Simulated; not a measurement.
# Sr2PdO3, PBE: a self-consistent calculation at fixed positions

Program: an electronic-structure code (development build), plane waves with its own PAW datasets. The cell is strained, with displaced atoms. It was generated, and needn't be a real material.

## Input

Lengths are in Å, energies in eV and positions fractional. Keys for the starting density, mixing and convergence are left out.

```yaml
crystal:
  lattice:
    - [-0.023898, 3.559263, 0.008942]
    - [3.945135, -0.026771, 0.028251]
    - [1.914933, 1.750049, -6.510915]
  atoms:
    - { symbol: Sr, position: [0.339986, 0.340214, 0.305055] }
    - { symbol: Sr, position: [0.619004, 0.63803, 0.723368] }
    - { symbol: Pd, position: [0.976831, 0.942071, 0.007123] }
    - { symbol: O, position: [0.993001, 0.516385, 0.015259] }
    - { symbol: O, position: [0.159638, 0.130771, 0.682578] }
    - { symbol: O, position: [0.859011, 0.852092, 0.313028] }
kpoints:
  mp_grid: { grid: [5, 5, 3], shift: [0.0, 0.5, 0.0] }
magnetization:
  spin_polarized: false
scf:
  occupations: { method: fermi_dirac }
  lower_state_search: "off"
hamiltonian:
  pseudopotentials: { kind: paw }
  xc: pbe
basis:
  ecutwfc: 420
```

## Result

- Free energy: -15766.8206 eV per cell, -2627.8034 eV per atom (its zero depends on the PAW datasets)
- Energy extrapolated to zero smearing: -15766.8169 eV per cell
- Valence electrons: 56
- k-points at the start of the run: 38
- Spin: not polarised

Electrons near each atom are the smooth valence density's integral over a sphere (radii in Å: Sr 1.40, Pd 1.40, O 0.95). The spheres may overlap, only waves up to 11 Å⁻¹ are summed, and the values aren't ionic charges.

| Atom | Electrons |
|---|---|
| Sr 1 | 8.13 |
| Sr 2 | 8.11 |
| Pd 3 | 18.20 |
| O 4 | 5.92 |
| O 5 | 5.61 |
| O 6 | 5.63 |

Long-wave Fourier components of the smooth valence density, as the integral over the cell of the density times exp(-iG·r), in electrons:

| h k l | d, Å | Re | Im |
|---|---|---|---|
| 0 0 1 | 6.529 | 13.2 | -0.98 |
| 0 1 0 | 3.791 | 7.12 | 5.16 |
| 0 1 1 | 3.761 | 4.97 | 5.69 |
| 1 0 0 | 3.438 | 16.2 | 0.80 |
| 1 0 1 | 3.429 | 16.1 | 0.57 |
| 0 0 2 | 3.264 | 1.53 | -0.57 |
| 0 1 -1 | 2.944 | 5.78 | 5.54 |
| 0 1 2 | 2.902 | 5.94 | 2.75 |
| 1 0 -1 | 2.762 | 13.8 | 4.87 |
| 1 0 2 | 2.748 | 14.2 | -0.14 |
| 1 -1 0 | 2.660 | 22.2 | -3.29 |
| 1 1 1 | 2.625 | 20.9 | 6.15 |
| 1 -1 1 | 2.469 | 0.60 | -2.34 |
| 1 -1 -1 | 2.459 | 0.74 | -2.32 |

This state isn't known to be the ground state.
